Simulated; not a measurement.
# Lu2, PBE: a self-consistent calculation at fixed positions

Program: an electronic-structure code (development build), plane waves with its own PAW datasets. The system is an isolated atom, molecule or cluster in a periodic box.

## Input

Lengths are in Å, energies in eV and positions fractional. Keys for the starting density, mixing and convergence are left out.

```yaml
crystal:
  lattice:
    - [6.3561, 0.0, 0.0]
    - [0.0, 6.748563, 0.0]
    - [0.0, 0.0, 13.890904]
  atoms:
    - { symbol: Lu, position: [0.69634, 0.637768, 0.413016] }
    - { symbol: Lu, position: [0.617186, 0.485981, 0.764505] }
kpoints:
  mp_grid: { grid: [1, 1, 1], shift: [0.0, 0.0, 0.0] }
magnetization:
  spin_polarized: false
scf:
  occupations: { method: fermi_dirac }
  lower_state_search: "off"
hamiltonian:
  pseudopotentials: { kind: paw }
  xc: pbe
basis:
  ecutwfc: 420
```

## Result

- Free energy: -29457.8640 eV per cell, -14728.9320 eV per atom (its zero depends on the PAW datasets)
- Energy extrapolated to zero smearing: -29457.6476 eV per cell
- Valence electrons: 50
- k-points at the start of the run: 1
- Spin: not polarised

Electrons near each atom are the smooth valence density's integral over a sphere (radii in Å: Lu 1.40). The spheres may overlap, only waves up to 11 Å⁻¹ are summed, and the values aren't ionic charges.

| Atom | Electrons |
|---|---|
| Lu 1 | 22.61 |
| Lu 2 | 22.61 |

Long-wave Fourier components of the smooth valence density, as its integral over the cell times exp(-iG·r), in electrons:

| h k l | d, Å | Re | Im |
|---|---|---|---|
| 0 0 1 | 13.891 | -18.6 | 11.6 |
| 0 0 2 | 6.946 | -11.9 | 24.2 |
| 0 1 0 | 6.749 | -37.1 | 15.2 |
| 1 0 0 | 6.356 | -23.8 | 35.9 |
| 0 1 1 | 6.070 | 20.9 | -29.0 |
| 0 1 -1 | 6.070 | -0.29 | -0.05 |
| 1 0 1 | 5.780 | 0.81 | -28.7 |
| 1 0 -1 | 5.780 | 8.71 | -3.97 |
| 0 1 2 | 4.840 | 0.44 | -6.53 |
| 0 1 -2 | 4.840 | 27.9 | 24.8 |
| 1 0 2 | 4.689 | -7.83 | -13.4 |
| 1 0 -2 | 4.689 | 31.6 | 4.14 |
| 0 0 3 | 4.630 | -4.15 | -40.4 |
| 1 1 0 | 4.627 | 6.02 | -30.2 |

This state isn't known to be the ground state.
